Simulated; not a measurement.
# Rb2Co2O6, r2SCAN +U: a self-consistent calculation at fixed positions

Program: an electronic-structure code (development build), plane waves with its own PAW datasets. The cell is a known structure type with other elements put in, at an estimated volume. It was generated, and needn't be a real material.

## Input

Lengths are in Å, energies in eV and positions fractional. Keys for the starting density, mixing and convergence are left out.

```yaml
crystal:
  lattice:
    - [3.89956497, 3.89956497, 0.0]
    - [3.89956497, -3.89956497, 0.0]
    - [0.0, 0.0, 4.19767841]
  atoms:
    - { symbol: Rb, position: [0.0, 0.0, 0.0] }
    - { symbol: Rb, position: [0.5, 0.5, 0.0] }
    - { symbol: Co, position: [0.0, 0.5, 0.5251] }
    - { symbol: Co, position: [0.5, 0.0, 0.5251] }
    - { symbol: O, position: [0.0, 0.5, 0.9509] }
    - { symbol: O, position: [0.5, 0.0, 0.9509] }
    - { symbol: O, position: [0.25, 0.25, 0.4742] }
    - { symbol: O, position: [0.75, 0.75, 0.4742] }
    - { symbol: O, position: [0.25, 0.75, 0.4742] }
    - { symbol: O, position: [0.75, 0.25, 0.4742] }
kpoints:
  mp_grid: { grid: [3, 3, 4], shift: [0.0, 0.0, 0.0] }
magnetization:
  spin_polarized: true
scf:
  occupations: { method: fermi_dirac }
hamiltonian:
  pseudopotentials: { kind: paw }
  xc: r2scan
  hubbard:
    projectors: all-electron-ortho-atomic
    sites: [{ species: Co, l: d, u_eff: 1.66 }]
basis:
  ecutwfc: 500
```

## Result

- Free energy: -20221.5712 eV per cell, -2022.1571 eV per atom (its zero depends on the PAW datasets)
- Energy extrapolated to zero smearing: -20221.4893 eV per cell
- Valence electrons: 88
- k-points at the start of the run: 9
- Spin: collinear
- Total spin moment of the cell: about 10.1 μB

Electrons near each atom are the smooth valence density's integral over a sphere (radii in Å: Rb 1.40, Co 1.39, O 0.95). The spheres may overlap, only waves up to 11 Å⁻¹ are summed, and the values aren't ionic charges. The spin moments are the program's own, from other spheres that don't overlap.

| Atom | Electrons | Spin moment, μB |
|---|---|---|
| Rb 1 | 7.57 | 0.02 |
| Rb 2 | 7.57 | 0.02 |
| Co 3 | 17.18 | 2.69 |
| Co 4 | 17.18 | 2.69 |
| O 5 | 5.55 | 0.70 |
| O 6 | 5.55 | 0.70 |
| O 7 | 5.55 | 0.61 |
| O 8 | 5.55 | 0.61 |
| O 9 | 5.55 | 0.61 |
| O 10 | 5.55 | 0.61 |

Long-wave Fourier components of the smooth valence density, as its integral over the cell times exp(-iG·r), in electrons:

| h k l | d, Å | Re | Im |
|---|---|---|---|
| 0 0 1 | 4.198 | -26.5 | 4.29 |
| 1 1 0 | 3.900 | -26.4 | 0.00 |
| 1 -1 0 | 3.900 | -26.4 | 0.00 |
| 1 1 1 | 2.857 | 23.3 | -6.46 |
| 1 1 -1 | 2.857 | 23.3 | 6.46 |
| 1 -1 1 | 2.857 | 23.3 | -6.46 |
| 1 -1 -1 | 2.857 | 23.3 | 6.46 |
| 0 2 0 | 2.757 | 22.5 | 0.00 |
| 2 0 0 | 2.757 | 22.5 | 0.00 |
| 2 0 1 | 2.305 | 5.27 | 7.86 |
| 2 0 -1 | 2.305 | 5.27 | -7.86 |
| 0 2 1 | 2.305 | 5.27 | 7.86 |
| 0 2 -1 | 2.305 | 5.27 | -7.86 |
| 0 0 2 | 2.099 | 39.9 | 1.50 |

This state isn't known to be the ground state.
